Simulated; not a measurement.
# RuCa2N2, PBE0: a self-consistent calculation at fixed positions

Program: an electronic-structure code (development build), plane waves with its own PAW datasets. The cell is a known structure type with other elements put in, at an estimated volume. It was generated, and needn't be a real material.

## Input

Lengths are in Å, energies in eV and positions fractional. Keys for the starting density, mixing and convergence are left out.

```yaml
crystal:
  lattice:
    - [0.0, 3.65895589, 0.0]
    - [3.65895589, 0.0, 0.0]
    - [1.82947795, 1.82947795, -6.24558534]
  atoms:
    - { symbol: Ru, position: [0.0, 0.0, 0.0], spin: 2.0 }
    - { symbol: Ca, position: [0.34681, 0.34681, 0.30638] }
    - { symbol: Ca, position: [0.65319, 0.65319, 0.69362] }
    - { symbol: "N", position: [0.14331, 0.14331, 0.71338] }
    - { symbol: "N", position: [0.85669, 0.85669, 0.28662] }
kpoints:
  mp_grid: { grid: [3, 3, 2], shift: [0, 0, 0] }
magnetization:
  spin_polarized: true
scf:
  occupations: { method: fermi_dirac }
hamiltonian:
  pseudopotentials: { kind: paw }
  xc: pbe0
basis:
  ecutwfc: 420
```

## Result

The hybrid ran on the mesh above. Its free energy and density were then corrected to a 5×5×3 mesh, by adding the change that a PBE run showed between the two meshes.

- Free energy: -10286.3019 eV per cell, -2057.2604 eV per atom (its zero depends on the PAW datasets)
- Valence electrons: 46
- k-points at the start of the run: 8
- Spin: collinear, with every site's spin moment under 0.01 μB

Electrons near each atom are the smooth valence density's integral over a sphere (radii in Å: Ru 1.40, Ca 1.40, N 1.02). The spheres may overlap, only waves up to 11 Å⁻¹ are summed, and the values aren't ionic charges.

| Atom | Electrons |
|---|---|
| Ru 1 | 15.84 |
| Ca 2 | 8.48 |
| Ca 3 | 8.48 |
| N 4 | 4.97 |
| N 5 | 4.97 |

Long-wave Fourier components of the smooth valence density, as its integral over the cell times exp(-iG·r), in electrons:

| h k l | d, Å | Re | Im |
|---|---|---|---|
| 0 0 1 | 6.246 | 6.24 | 0.00 |
| 0 1 0 | 3.511 | 8.38 | 0.00 |
| 0 1 1 | 3.511 | 8.38 | 0.00 |
| 1 0 0 | 3.511 | 8.38 | 0.00 |
| 1 0 1 | 3.511 | 8.38 | 0.00 |
| 0 0 2 | 3.123 | -5.11 | 0.00 |
| 0 1 2 | 2.748 | 13.1 | 0.00 |
| 1 0 2 | 2.748 | 13.1 | 0.00 |
| 0 1 -1 | 2.748 | 13.1 | 0.00 |
| 1 0 -1 | 2.748 | 13.1 | 0.00 |
| 1 1 1 | 2.587 | 23.9 | 0.00 |
| 1 -1 0 | 2.587 | 23.9 | 0.00 |
| 1 1 0 | 2.390 | 2.83 | 0.00 |
| 1 1 2 | 2.390 | 2.83 | 0.00 |

This state isn't known to be the ground state.
